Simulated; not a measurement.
# TaSi2K2, PBE: a self-consistent calculation at fixed positions

Program: an electronic-structure code (development build), plane waves with its own PAW datasets. The cell is a known structure type with other elements put in, at an estimated volume. It was generated, and needn't be a real material.

## Input

Lengths are in Å, energies in eV and positions fractional. Keys for the starting density, mixing and convergence are left out.

```yaml
crystal:
  lattice:
    - [0.0, 4.553875, 0.0]
    - [4.553875, 0.0, 0.0]
    - [2.276938, 2.276938, -5.649309]
  atoms:
    - { symbol: Ta, position: [0.0, 0.0, 0.0] }
    - { symbol: Si, position: [0.3739, 0.3739, 0.2522] }
    - { symbol: Si, position: [0.6261, 0.6261, 0.7478] }
    - { symbol: K, position: [0.75, 0.25, 0.5] }
    - { symbol: K, position: [0.25, 0.75, 0.5] }
kpoints:
  mp_grid: { grid: [4, 4, 3], shift: [0.5, 0.5, 0.0] }
magnetization:
  spin_polarized: false
scf:
  occupations: { method: fermi_dirac }
  lower_state_search: "off"
hamiltonian:
  pseudopotentials: { kind: paw }
  xc: pbe
basis:
  ecutwfc: 420
```

## Result

- Free energy: -14269.3277 eV per cell, -2853.8655 eV per atom (its zero depends on the PAW datasets)
- Energy extrapolated to zero smearing: -14269.2493 eV per cell
- Valence electrons: 39
- k-points at the start of the run: 16
- Spin: not polarised

Electrons near each atom are the smooth valence density's integral over a sphere (radii in Å: Ta 1.40, Si 1.40, K 1.40). The spheres may overlap, only waves up to 11 Å⁻¹ are summed, and the values aren't ionic charges.

| Atom | Electrons |
|---|---|
| Ta 1 | 10.60 |
| Si 2 | 3.05 |
| Si 3 | 3.05 |
| K 4 | 8.20 |
| K 5 | 8.20 |

Long-wave Fourier components of the smooth valence density, as its integral over the cell times exp(-iG·r), in electrons:

| h k l | d, Å | Re | Im |
|---|---|---|---|
| 0 0 1 | 5.649 | -4.45 | 0.00 |
| 0 1 0 | 4.224 | 5.86 | 0.00 |
| 0 1 1 | 4.224 | 5.86 | 0.00 |
| 1 0 0 | 4.224 | 5.86 | 0.00 |
| 1 0 1 | 4.224 | 5.86 | 0.00 |
| 1 -1 0 | 3.220 | -1.20 | 0.00 |
| 1 1 1 | 3.220 | -1.20 | 0.00 |
| 0 1 -1 | 2.902 | 7.49 | 0.00 |
| 1 0 2 | 2.902 | 7.49 | 0.00 |
| 0 1 2 | 2.902 | 7.49 | 0.00 |
| 1 0 -1 | 2.902 | 7.49 | 0.00 |
| 0 0 2 | 2.825 | 13.6 | 0.00 |
| 1 -1 1 | 2.797 | 15.1 | 0.00 |
| 1 -1 -1 | 2.797 | 15.1 | 0.00 |

This state isn't known to be the ground state.
